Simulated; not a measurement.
# Cu4Cl4O2, r2SCAN: a self-consistent calculation at fixed positions

Program: an electronic-structure code (development build), plane waves with its own PAW datasets. The cell matches entry 1548340 of the Crystallography Open Database, at 1.026 times its volume per atom.

## Input

Lengths are in Å, energies in eV and positions fractional. Keys for the starting density, mixing and convergence are left out.

```yaml
crystal:
  lattice:
    - [0.0, 4.84044751, 4.88578148]
    - [3.7556596, 0.0, 4.88578148]
    - [3.7556596, 4.84044751, 0.0]
  atoms:
    - { symbol: Cu, position: [0.5, 0.5, 0.5] }
    - { symbol: Cu, position: [0.5, 0.5, 0.0] }
    - { symbol: Cu, position: [0.0, 0.5, 0.5] }
    - { symbol: Cu, position: [0.5, 0.0, 0.5] }
    - { symbol: Cl, position: [0.32412, 0.32412, 0.92588] }
    - { symbol: Cl, position: [0.92588, 0.92588, 0.32412] }
    - { symbol: Cl, position: [0.67588, 0.67588, 0.07412] }
    - { symbol: Cl, position: [0.07412, 0.07412, 0.67588] }
    - { symbol: O, position: [0.625, 0.625, 0.625] }
    - { symbol: O, position: [0.375, 0.375, 0.375] }
kpoints:
  mp_grid: { grid: [4, 4, 4], shift: [0.5, 0.0, 0.5] }
magnetization:
  spin_polarized: false
scf:
  occupations: { method: fermi_dirac }
hamiltonian:
  pseudopotentials: { kind: paw }
  xc: r2scan
basis:
  ecutwfc: 500
```

## Result

- Free energy: -31997.8128 eV per cell, -3199.7813 eV per atom (its zero depends on the PAW datasets)
- Energy extrapolated to zero smearing: -31997.6871 eV per cell
- Valence electrons: 116
- k-points at the start of the run: 15
- Spin: not polarised

Electrons near each atom are the smooth valence density's integral over a sphere (radii in Å: Cu 1.40, Cl 1.28, O 0.95). The spheres may overlap, only waves up to 11 Å⁻¹ are summed, and the values aren't ionic charges.

| Atom | Electrons |
|---|---|
| Cu 1 | 18.68 |
| Cu 2 | 18.68 |
| Cu 3 | 18.68 |
| Cu 4 | 18.68 |
| Cl 5 | 6.23 |
| Cl 6 | 6.23 |
| Cl 7 | 6.23 |
| Cl 8 | 6.23 |
| O 9 | 5.67 |
| O 10 | 5.67 |

Long-wave Fourier components of the smooth valence density, as the integral over the cell of the density times exp(-iG·r), in electrons:

| h k l | d, Å | Re | Im |
|---|---|---|---|
| 0 0 1 | 5.072 | -36.7 | 0.00 |
| 0 1 0 | 5.072 | -36.7 | 0.00 |
| 1 0 0 | 5.072 | -36.7 | 0.00 |
| 1 1 1 | 5.072 | 36.7 | 0.00 |
| 0 1 -1 | 3.439 | -3.74 | 0.00 |
| 2 1 1 | 3.439 | 3.74 | 0.00 |
| 1 0 -1 | 2.978 | -2.26 | 0.00 |
| 1 2 1 | 2.978 | 2.26 | 0.00 |
| 1 1 2 | 2.967 | -22.5 | 0.00 |
| 1 -1 0 | 2.967 | 22.5 | 0.00 |
| 1 1 -1 | 2.855 | 14.8 | 0.00 |
| 1 2 0 | 2.855 | -14.8 | 0.00 |
| 2 1 0 | 2.855 | -14.8 | 0.00 |
| 2 2 1 | 2.855 | -14.8 | 0.00 |

This state isn't known to be the ground state.
